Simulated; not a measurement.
# H4O4Pb4Br4, PBE: a self-consistent calculation at fixed positions

Program: an electronic-structure code (development build), plane waves with its own PAW datasets. The cell is disordered. It was generated, and needn't be a real material.

## Input

Lengths are in Å, energies in eV and positions fractional. Keys for the starting density, mixing and convergence are left out.

```yaml
crystal:
  lattice:
    - [7.034335, 0.463397, 0.552049]
    - [1.719555, 6.992896, 0.559039]
    - [1.290915, -1.227219, 6.283181]
  atoms:
    - { symbol: H, position: [0.572138, 0.053383, 0.547322] }
    - { symbol: H, position: [0.993511, 0.980208, 0.581003] }
    - { symbol: H, position: [0.122759, 0.151325, 0.28048] }
    - { symbol: H, position: [0.770662, 0.549943, 0.862451] }
    - { symbol: O, position: [0.859229, 0.343285, 0.428527] }
    - { symbol: O, position: [0.503049, 0.923391, 0.328363] }
    - { symbol: O, position: [0.481947, 0.034551, 0.848651] }
    - { symbol: O, position: [0.45716, 0.174243, 0.162807] }
    - { symbol: Pb, position: [0.120724, 0.462074, 0.113071] }
    - { symbol: Pb, position: [0.364804, 0.614088, 0.427855] }
    - { symbol: Pb, position: [0.185202, 0.210727, 0.635795] }
    - { symbol: Pb, position: [0.846958, 0.858145, 0.944895] }
    - { symbol: Br, position: [0.322351, 0.765457, 0.908928] }
    - { symbol: Br, position: [0.550828, 0.343855, 0.737591] }
    - { symbol: Br, position: [0.735925, 0.719561, 0.53509] }
    - { symbol: Br, position: [0.757519, 0.310765, 0.080748] }
kpoints:
  mp_grid: { grid: [3, 3, 3], shift: [0.5, 0.5, 0.0] }
magnetization:
  spin_polarized: false
scf:
  occupations: { method: fermi_dirac }
  lower_state_search: "off"
hamiltonian:
  pseudopotentials: { kind: paw }
  xc: pbe
basis:
  ecutwfc: 420
```

## Result

- Free energy: -61073.5366 eV per cell, -3817.0960 eV per atom (its zero depends on the PAW datasets)
- Energy extrapolated to zero smearing: -61073.3771 eV per cell
- Valence electrons: 112
- k-points at the start of the run: 14
- Spin: not polarised

Electrons near each atom are the smooth valence density's integral over a sphere (radii in Å: H 0.66, O 0.95, Pb 1.40, Br 1.40). The spheres may overlap, only waves up to 11 Å⁻¹ are summed, and the values aren't ionic charges.

| Atom | Electrons |
|---|---|
| H 1 | 0.41 |
| H 2 | 0.53 |
| H 3 | 0.44 |
| H 4 | 0.49 |
| O 5 | 5.31 |
| O 6 | 5.30 |
| O 7 | 5.30 |
| O 8 | 5.27 |
| Pb 9 | 11.83 |
| Pb 10 | 11.76 |
| Pb 11 | 11.76 |
| Pb 12 | 11.76 |
| Br 13 | 6.00 |
| Br 14 | 5.96 |
| Br 15 | 5.91 |
| Br 16 | 5.95 |

Long-wave Fourier components of the smooth valence density, as its integral over the cell times exp(-iG·r), in electrons:

| h k l | d, Å | Re | Im |
|---|---|---|---|
| 0 1 0 | 6.796 | -4.64 | -5.05 |
| 1 0 0 | 6.437 | -8.28 | -6.93 |
| 0 0 1 | 6.234 | 2.68 | 0.15 |
| 1 1 0 | 5.724 | -14.9 | 3.69 |
| 1 0 1 | 5.323 | 6.25 | 7.42 |
| 0 1 -1 | 4.987 | 5.78 | -9.21 |
| 1 1 1 | 4.524 | -5.25 | 19.7 |
| 0 1 1 | 4.281 | 6.73 | 12.8 |
| 1 -1 0 | 4.047 | -3.42 | 10.8 |
| 1 1 -1 | 3.964 | -7.55 | 19.3 |
| 1 0 -1 | 3.939 | 8.03 | 5.45 |
| 1 -1 1 | 3.921 | 1.85 | 10.2 |
| 1 2 0 | 3.531 | -22.0 | 9.04 |
| 0 2 0 | 3.398 | -7.00 | 6.03 |

This state isn't known to be the ground state.
